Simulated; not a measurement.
# Sb2B2O6, RPBE: a self-consistent calculation at fixed positions

Program: an electronic-structure code (development build), plane waves with its own PAW datasets. The cell is a known structure type with other elements put in, at an estimated volume. It was generated, and needn't be a real material.

## Input

Lengths are in Å, energies in eV and positions fractional. Keys for the starting density, mixing and convergence are left out.

```yaml
crystal:
  lattice:
    - [2.462257, 4.264747, 0.0]
    - [-2.462257, 4.264747, 0.0]
    - [0.0, -2.843165, 5.099199]
  atoms:
    - { symbol: Sb, position: [0.0, 0.0, 0.0] }
    - { symbol: Sb, position: [0.5, 0.5, 0.5] }
    - { symbol: B, position: [0.25, 0.25, 0.75] }
    - { symbol: B, position: [0.75, 0.75, 0.25] }
    - { symbol: O, position: [0.55172, 0.94828, 0.75] }
    - { symbol: O, position: [0.25, 0.55172, 0.75] }
    - { symbol: O, position: [0.94828, 0.25, 0.75] }
    - { symbol: O, position: [0.44828, 0.05172, 0.25] }
    - { symbol: O, position: [0.75, 0.44828, 0.25] }
    - { symbol: O, position: [0.05172, 0.75, 0.25] }
kpoints:
  mp_grid: { grid: [5, 5, 4], shift: [0.0, 0.0, 0.0] }
magnetization:
  spin_polarized: false
scf:
  occupations: { method: fermi_dirac }
  lower_state_search: "off"
hamiltonian:
  pseudopotentials: { kind: paw }
  xc: rpbe
basis:
  ecutwfc: 420
```

## Result

- Free energy: -16714.1139 eV per cell, -1671.4114 eV per atom (its zero depends on the PAW datasets)
- Energy extrapolated to zero smearing: -16714.1138 eV per cell
- Valence electrons: 72
- k-points at the start of the run: 33
- Spin: not polarised

Electrons near each atom are the smooth valence density's integral over a sphere (radii in Å: Sb 1.40, B 1.15, O 0.95). The spheres may overlap, only waves up to 11 Å⁻¹ are summed, and the values aren't ionic charges.

| Atom | Electrons |
|---|---|
| Sb 1 | 13.33 |
| Sb 2 | 13.33 |
| B 3 | 4.12 |
| B 4 | 4.12 |
| O 5 | 5.85 |
| O 6 | 5.85 |
| O 7 | 5.85 |
| O 8 | 5.85 |
| O 9 | 5.85 |
| O 10 | 5.85 |

Long-wave Fourier components of the smooth valence density, as its integral over the cell times exp(-iG·r), in electrons:

| h k l | d, Å | Re | Im |
|---|---|---|---|
| 1 1 0 | 3.725 | 13.7 | 0.00 |
| 0 1 -1 | 3.725 | 13.7 | 0.00 |
| 1 0 -1 | 3.725 | 13.7 | 0.00 |
| 0 1 1 | 2.847 | 22.2 | 0.00 |
| 1 0 1 | 2.847 | 22.2 | 0.00 |
| 1 1 -2 | 2.847 | 22.2 | 0.00 |
| 0 0 2 | 2.550 | -10.3 | 0.00 |
| 1 2 -1 | 2.462 | 5.27 | 0.00 |
| 1 -1 0 | 2.462 | 5.27 | 0.00 |
| 2 1 -1 | 2.462 | 5.27 | 0.00 |
| 1 2 0 | 2.217 | -17.4 | 0.00 |
| 1 2 -2 | 2.217 | 17.4 | 0.00 |
| 1 -1 1 | 2.217 | -17.4 | 0.00 |
| 1 -1 -1 | 2.217 | 17.4 | 0.00 |

This state isn't known to be the ground state.
